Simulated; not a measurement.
# RuTe6K2, a composed functional: a self-consistent calculation at fixed positions

Program: an electronic-structure code (development build), plane waves with its own PAW datasets. The cell is a known structure type with other elements put in, at an estimated volume. It was generated, and needn't be a real material.

## Input

Lengths are in Å, energies in eV and positions fractional. Keys for the starting density, mixing and convergence are left out.

```yaml
crystal:
  lattice:
    - [0.0, 5.34568825, 5.34568825]
    - [5.34568825, 0.0, 5.34568825]
    - [5.34568825, 5.34568825, 0.0]
  atoms:
    - { symbol: Ru, position: [0.0, 0.0, 0.0] }
    - { symbol: Te, position: [0.761, 0.239, 0.239] }
    - { symbol: Te, position: [0.239, 0.761, 0.239] }
    - { symbol: Te, position: [0.239, 0.761, 0.761] }
    - { symbol: Te, position: [0.761, 0.239, 0.761] }
    - { symbol: Te, position: [0.239, 0.239, 0.761] }
    - { symbol: Te, position: [0.761, 0.761, 0.239] }
    - { symbol: K, position: [0.25, 0.25, 0.25] }
    - { symbol: K, position: [0.75, 0.75, 0.75] }
kpoints:
  mp_grid: { grid: [3, 3, 3], shift: [0.0, 0.0, 0.0] }
magnetization:
  spin_polarized: false
scf:
  occupations: { method: fermi_dirac }
  lower_state_search: "off"
hamiltonian:
  pseudopotentials: { kind: paw }
  xc: { exchange: { slater: 0.59, pbe: 0.41 }, correlation: lda }
basis:
  ecutwfc: 420
```

## Result

- Free energy: -50357.2012 eV per cell, -5595.2446 eV per atom (its zero depends on the PAW datasets)
- Energy extrapolated to zero smearing: -50357.0290 eV per cell
- Valence electrons: 130
- k-points at the start of the run: 4
- Spin: not polarised

Electrons near each atom are the smooth valence density's integral over a sphere (radii in Å: Ru 1.40, Te 1.40, K 1.40). The spheres may overlap, only waves up to 11 Å⁻¹ are summed, and the values aren't ionic charges.

| Atom | Electrons |
|---|---|
| Ru 1 | 15.55 |
| Te 2 | 14.04 |
| Te 3 | 14.04 |
| Te 4 | 14.04 |
| Te 5 | 14.04 |
| Te 6 | 14.04 |
| Te 7 | 14.04 |
| K 8 | 7.82 |
| K 9 | 7.82 |

Long-wave Fourier components of the smooth valence density, as its integral over the cell times exp(-iG·r), in electrons:

| h k l | d, Å | Re | Im |
|---|---|---|---|
| 0 0 1 | 6.173 | 19.7 | 0.00 |
| 0 1 0 | 6.173 | 19.7 | 0.00 |
| 1 0 0 | 6.173 | 19.7 | 0.00 |
| 1 1 1 | 6.173 | 19.7 | 0.00 |
| 0 1 1 | 5.346 | 25.8 | 0.00 |
| 1 0 1 | 5.346 | 25.8 | 0.00 |
| 1 1 0 | 5.346 | 25.8 | 0.00 |
| 0 1 -1 | 3.780 | 1.51 | 0.00 |
| 1 0 -1 | 3.780 | 1.51 | 0.00 |
| 1 1 2 | 3.780 | 1.51 | 0.00 |
| 1 2 1 | 3.780 | 1.51 | 0.00 |
| 1 -1 0 | 3.780 | 1.51 | 0.00 |
| 2 1 1 | 3.780 | 1.51 | 0.00 |
| 0 1 2 | 3.224 | 9.03 | 0.00 |

This state isn't known to be the ground state.
